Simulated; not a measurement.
# TaB2, a composed functional: a self-consistent calculation at fixed positions

Program: an electronic-structure code (development build), plane waves with its own PAW datasets. The cell matches entry 1510843 of the Crystallography Open Database, at 0.983 times its volume per atom.

## Input

Lengths are in Å, energies in eV and positions fractional. Keys for the starting density, mixing and convergence are left out.

```yaml
crystal:
  lattice:
    - [3.060921, 0.0, 0.0]
    - [-1.530461, 2.65084, 0.0]
    - [0.0, 0.0, 3.246884]
  atoms:
    - { symbol: Ta, position: [0.0, 0.0, 0.0] }
    - { symbol: B, position: [0.3333, 0.6667, 0.5] }
    - { symbol: B, position: [0.6666, 0.3333, 0.5] }
kpoints:
  mp_grid: { grid: [7, 7, 6], shift: [0.0, 0.0, 0.0] }
magnetization:
  spin_polarized: false
scf:
  occupations: { method: tetrahedron }
  lower_state_search: "off"
hamiltonian:
  pseudopotentials: { kind: paw }
  xc: { exchange: rpw86, correlation: vwn5 }
basis:
  ecutwfc: 420
```

## Result

- Free energy: -10415.9861 eV per cell, -3471.9954 eV per atom (its zero depends on the PAW datasets)
- Valence electrons: 19
- k-points at the start of the run: 64
- Spin: not polarised

Electrons near each atom are the smooth valence density's integral over a sphere (radii in Å: Ta 1.40, B 1.15). The spheres may overlap, only waves up to 11 Å⁻¹ are summed, and the values aren't ionic charges.

| Atom | Electrons |
|---|---|
| Ta 1 | 11.72 |
| B 2 | 3.61 |
| B 3 | 3.61 |

Long-wave Fourier components of the smooth valence density, as its integral over the cell times exp(-iG·r), in electrons:

| h k l | d, Å | Re | Im |
|---|---|---|---|
| 0 0 1 | 3.247 | 4.01 | 0.00 |
| 0 1 0 | 2.651 | 4.40 | 0.00 |
| 1 0 0 | 2.651 | 4.40 | 0.00 |
| 1 -1 0 | 2.651 | 4.40 | 0.00 |
| 0 1 1 | 2.053 | 4.30 | 0.00 |
| 0 1 -1 | 2.053 | 4.30 | 0.00 |
| 1 -1 1 | 2.053 | 4.30 | 0.00 |
| 1 -1 -1 | 2.053 | 4.30 | 0.00 |
| 1 0 1 | 2.053 | 4.30 | 0.00 |
| 1 0 -1 | 2.053 | 4.30 | 0.00 |
| 0 0 2 | 1.623 | 2.38 | 0.00 |
| 1 1 0 | 1.530 | 1.85 | 0.00 |
| 1 -2 0 | 1.530 | 1.85 | 0.00 |
| 2 -1 0 | 1.530 | 1.85 | 0.00 |

This state isn't known to be the ground state.
